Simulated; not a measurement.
# Yb4Cd4Au4, PBE: a self-consistent calculation at fixed positions

Program: an electronic-structure code (development build), plane waves with its own PAW datasets. The cell is strained, with displaced atoms. It was generated, and needn't be a real material.

## Input

Lengths are in Å, energies in eV and positions fractional. Keys for the starting density, mixing and convergence are left out.

```yaml
crystal:
  lattice:
    - [7.465443, 0.078051, 0.011079]
    - [0.046186, 4.426853, -0.002268]
    - [0.013262, -0.004587, 8.85338]
  atoms:
    - { symbol: Yb, position: [0.002187, 0.193604, 0.672682] }
    - { symbol: Yb, position: [0.453563, 0.769445, 0.204233] }
    - { symbol: Yb, position: [0.524649, 0.217687, 0.836083] }
    - { symbol: Yb, position: [0.952727, 0.775266, 0.324973] }
    - { symbol: Cd, position: [0.17889, 0.271345, 0.060601] }
    - { symbol: Cd, position: [0.356996, 0.780187, 0.568455] }
    - { symbol: Cd, position: [0.625248, 0.290388, 0.427422] }
    - { symbol: Cd, position: [0.874742, 0.774542, 0.933564] }
    - { symbol: Au, position: [0.223872, 0.212455, 0.36132] }
    - { symbol: Au, position: [0.240857, 0.724987, 0.85839] }
    - { symbol: Au, position: [0.737155, 0.251013, 0.137027] }
    - { symbol: Au, position: [0.75014, 0.724599, 0.622594] }
kpoints:
  mp_grid: { grid: [3, 4, 2], shift: [0.0, 0.5, 0.5] }
magnetization:
  spin_polarized: false
scf:
  occupations: { method: fermi_dirac }
  lower_state_search: "off"
hamiltonian:
  pseudopotentials: { kind: paw }
  xc: pbe
basis:
  ecutwfc: 420
```

## Result

- Free energy: -140801.9515 eV per cell, -11733.4960 eV per atom (its zero depends on the PAW datasets)
- Energy extrapolated to zero smearing: -140801.7000 eV per cell
- Valence electrons: 252
- k-points at the start of the run: 12
- Spin: not polarised

Electrons near each atom are the smooth valence density's integral over a sphere (radii in Å: Yb 1.40, Cd 1.40, Au 1.40). The spheres may overlap, only waves up to 11 Å⁻¹ are summed, and the values aren't ionic charges.

| Atom | Electrons |
|---|---|
| Yb 1 | 22.01 |
| Yb 2 | 22.00 |
| Yb 3 | 21.96 |
| Yb 4 | 22.00 |
| Cd 5 | 18.81 |
| Cd 6 | 18.78 |
| Cd 7 | 18.81 |
| Cd 8 | 18.75 |
| Au 9 | 17.91 |
| Au 10 | 17.89 |
| Au 11 | 17.85 |
| Au 12 | 17.89 |

Long-wave Fourier components of the smooth valence density, as its integral over the cell times exp(-iG·r), in electrons:

| h k l | d, Å | Re | Im |
|---|---|---|---|
| 0 0 1 | 8.853 | -3.54 | -3.17 |
| 1 0 0 | 7.464 | -0.84 | -1.54 |
| 1 0 1 | 5.715 | 0.94 | -0.72 |
| 1 0 -1 | 5.698 | 3.42 | -10.8 |
| 0 0 2 | 4.427 | -12.2 | 7.32 |
| 0 1 0 | 4.426 | 14.3 | 1.48 |
| 0 1 -1 | 3.961 | -1.09 | -9.76 |
| 0 1 1 | 3.957 | -4.28 | -3.56 |
| 1 1 0 | 3.842 | 6.39 | 1.28 |
| 1 0 2 | 3.812 | 10.9 | -1.44 |
| 1 0 -2 | 3.803 | -8.02 | 0.97 |
| 1 -1 0 | 3.773 | 4.65 | -9.52 |
| 2 0 0 | 3.732 | -0.95 | 9.11 |
| 1 1 1 | 3.526 | -12.6 | 25.7 |

This state isn't known to be the ground state.
